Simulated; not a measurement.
# Te2O8V2Ca2, r2SCAN: a self-consistent calculation at fixed positions

Program: an electronic-structure code (development build), plane waves with its own PAW datasets. The cell is a known structure type with other elements put in, at an estimated volume. It was generated, and needn't be a real material.

## Input

Lengths are in Å, energies in eV and positions fractional. Keys for the starting density, mixing and convergence are left out.

```yaml
crystal:
  lattice:
    - [3.01944, 4.768757, 0.0]
    - [3.01944, -4.768757, 0.0]
    - [0.0, 0.0, -7.341464]
  atoms:
    - { symbol: Te, position: [0.5, 0.5, 0.0] }
    - { symbol: Te, position: [0.5, 0.5, 0.5] }
    - { symbol: O, position: [0.25, 0.75, 0.44] }
    - { symbol: O, position: [0.75, 0.25, 0.94] }
    - { symbol: O, position: [0.75, 0.25, 0.56] }
    - { symbol: O, position: [0.25, 0.75, 0.06] }
    - { symbol: O, position: [0.71, 0.82, 0.75] }
    - { symbol: O, position: [0.29, 0.18, 0.25] }
    - { symbol: O, position: [0.82, 0.71, 0.25] }
    - { symbol: O, position: [0.18, 0.29, 0.75] }
    - { symbol: V, position: [0.848, 0.152, 0.75] }
    - { symbol: V, position: [0.152, 0.848, 0.25] }
    - { symbol: Ca, position: [0.17, 0.83, 0.75] }
    - { symbol: Ca, position: [0.83, 0.17, 0.25] }
kpoints:
  mp_grid: { grid: [4, 4, 3], shift: [0.0, 0.0, 0.0] }
magnetization:
  spin_polarized: false
scf:
  occupations: { method: gaussian, width: 0.121 }
  lower_state_search: "off"
hamiltonian:
  pseudopotentials: { kind: paw }
  xc: r2scan
basis:
  ecutwfc: 500
```

## Result

- Free energy: -28019.0136 eV per cell, -2001.3581 eV per atom (its zero depends on the PAW datasets)
- Energy extrapolated to zero smearing: -28018.9851 eV per cell
- Valence electrons: 126
- k-points at the start of the run: 14
- Spin: not polarised

Electrons near each atom are the smooth valence density's integral over a sphere (radii in Å: Te 1.40, O 0.95, V 1.40, Ca 1.40). The spheres may overlap, only waves up to 11 Å⁻¹ are summed, and the values aren't ionic charges.

| Atom | Electrons |
|---|---|
| Te 1 | 13.87 |
| Te 2 | 13.87 |
| O 3 | 5.76 |
| O 4 | 5.76 |
| O 5 | 5.76 |
| O 6 | 5.76 |
| O 7 | 5.75 |
| O 8 | 5.75 |
| O 9 | 5.75 |
| O 10 | 5.75 |
| V 11 | 15.31 |
| V 12 | 15.31 |
| Ca 13 | 8.33 |
| Ca 14 | 8.33 |

Long-wave Fourier components of the smooth valence density, as its integral over the cell times exp(-iG·r), in electrons:

| h k l | d, Å | Re | Im |
|---|---|---|---|
| 0 1 0 | 5.102 | -4.00 | 0.00 |
| 1 0 0 | 5.102 | -4.00 | 0.00 |
| 1 -1 0 | 4.769 | 5.15 | 0.00 |
| 0 1 1 | 4.190 | 12.5 | 0.00 |
| 0 1 -1 | 4.190 | -12.5 | 0.00 |
| 1 0 1 | 4.190 | -12.5 | 0.00 |
| 1 0 -1 | 4.190 | 12.5 | 0.00 |
| 1 -1 1 | 3.999 | -20.0 | 0.00 |
| 1 -1 -1 | 3.999 | 20.0 | 0.00 |
| 0 0 2 | 3.671 | -14.8 | 0.00 |
| 1 1 0 | 3.019 | 46.5 | 0.00 |
| 0 1 2 | 2.980 | -35.0 | 0.00 |
| 0 1 -2 | 2.980 | -35.0 | 0.00 |
| 1 0 2 | 2.980 | -35.0 | 0.00 |

This state isn't known to be the ground state.
